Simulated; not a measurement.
# Sr2SbMnO6, PBE +U: a self-consistent calculation at fixed positions

Program: an electronic-structure code (development build), plane waves with its own PAW datasets. The cell is strained, with displaced atoms. It was generated, and needn't be a real material.

## Input

Lengths are in Å, energies in eV and positions fractional. Keys for the starting density, mixing and convergence are left out.

```yaml
crystal:
  lattice:
    - [0.030557, 5.607439, -0.002082]
    - [5.631681, 0.030557, -0.027869]
    - [2.85139, 2.820512, -4.076393]
  atoms:
    - { symbol: Sr, position: [0.28408, 0.786192, 0.453988] }
    - { symbol: Sr, position: [0.736323, 0.27232, 0.529678] }
    - { symbol: Sb, position: [0.970116, 0.929357, 0.077046] }
    - { symbol: Mn, position: [0.448982, 0.466992, 0.052267] }
    - { symbol: O, position: [0.702846, 0.777558, 0.471549] }
    - { symbol: O, position: [0.228997, 0.233449, 0.56135] }
    - { symbol: O, position: [0.258615, 0.248757, 0.946815] }
    - { symbol: O, position: [0.279181, 0.80711, 0.955815] }
    - { symbol: O, position: [0.771127, 0.737256, 0.98328] }
    - { symbol: O, position: [0.822792, 0.25643, 0.90845] }
kpoints:
  mp_grid: { grid: [4, 4, 5], shift: [0.5, 0.0, 0.5] }
magnetization:
  spin_polarized: true
scf:
  occupations: { method: fermi_dirac }
hamiltonian:
  pseudopotentials: { kind: paw }
  xc: pbe
  hubbard:
    projectors: all-electron-ortho-atomic
    sites:
      - { species: Mn, l: d, u_eff: 1.62 }
      - { species: O, l: p, u_eff: 3.53 }
    v: [{ species: [Mn, O], l: [d, p], v: 1.03, r_cut: 2.487 }]
basis:
  ecutwfc: 420
```

## Result

- Free energy: -20870.4389 eV per cell, -2087.0439 eV per atom (its zero depends on the PAW datasets)
- Energy extrapolated to zero smearing: -20870.4222 eV per cell
- Valence electrons: 86
- k-points at the start of the run: 40
- Spin: collinear
- Total spin moment of the cell: about 4.0 μB

Electrons near each atom are the smooth valence density's integral over a sphere (radii in Å: Sr 1.40, Sb 1.40, Mn 1.40, O 0.95). The spheres may overlap, only waves up to 11 Å⁻¹ are summed, and the values aren't ionic charges. The spin moments are the program's own, from other spheres that don't overlap.

| Atom | Electrons | Spin moment, μB |
|---|---|---|
| Sr 1 | 8.05 | 0.00 |
| Sr 2 | 8.09 | 0.00 |
| Sb 3 | 15.00 | 0.01 |
| Mn 4 | 14.18 | 3.68 |
| O 5 | 6.00 | 0.01 |
| O 6 | 5.68 | -0.13 |
| O 7 | 5.76 | -0.01 |
| O 8 | 5.88 | 0.04 |
| O 9 | 5.75 | 0.01 |
| O 10 | 5.71 | -0.16 |

Long-wave Fourier components of the smooth valence density, as the integral over the cell of the density times exp(-iG·r), in electrons:

| h k l | d, Å | Re | Im |
|---|---|---|---|
| 0 1 1 | 4.649 | 7.24 | 1.48 |
| 1 0 1 | 4.616 | 2.65 | -2.46 |
| 1 0 0 | 4.613 | -1.76 | -2.33 |
| 0 1 0 | 4.606 | 1.46 | 1.69 |
| 0 0 1 | 4.061 | 18.2 | -1.69 |
| 1 1 1 | 3.995 | 20.0 | 4.35 |
| 1 -1 0 | 3.952 | 20.0 | -0.50 |
| 1 1 2 | 2.859 | 18.3 | -5.69 |
| 1 -1 -1 | 2.842 | 18.3 | 4.76 |
| 1 1 0 | 2.837 | 13.7 | 2.38 |
| 1 -1 1 | 2.823 | 16.9 | -9.43 |
| 0 2 1 | 2.816 | 18.0 | -2.86 |
| 2 0 1 | 2.804 | 16.4 | 5.63 |
| 0 1 2 | 2.450 | -3.71 | 3.99 |

This state isn't known to be the ground state.
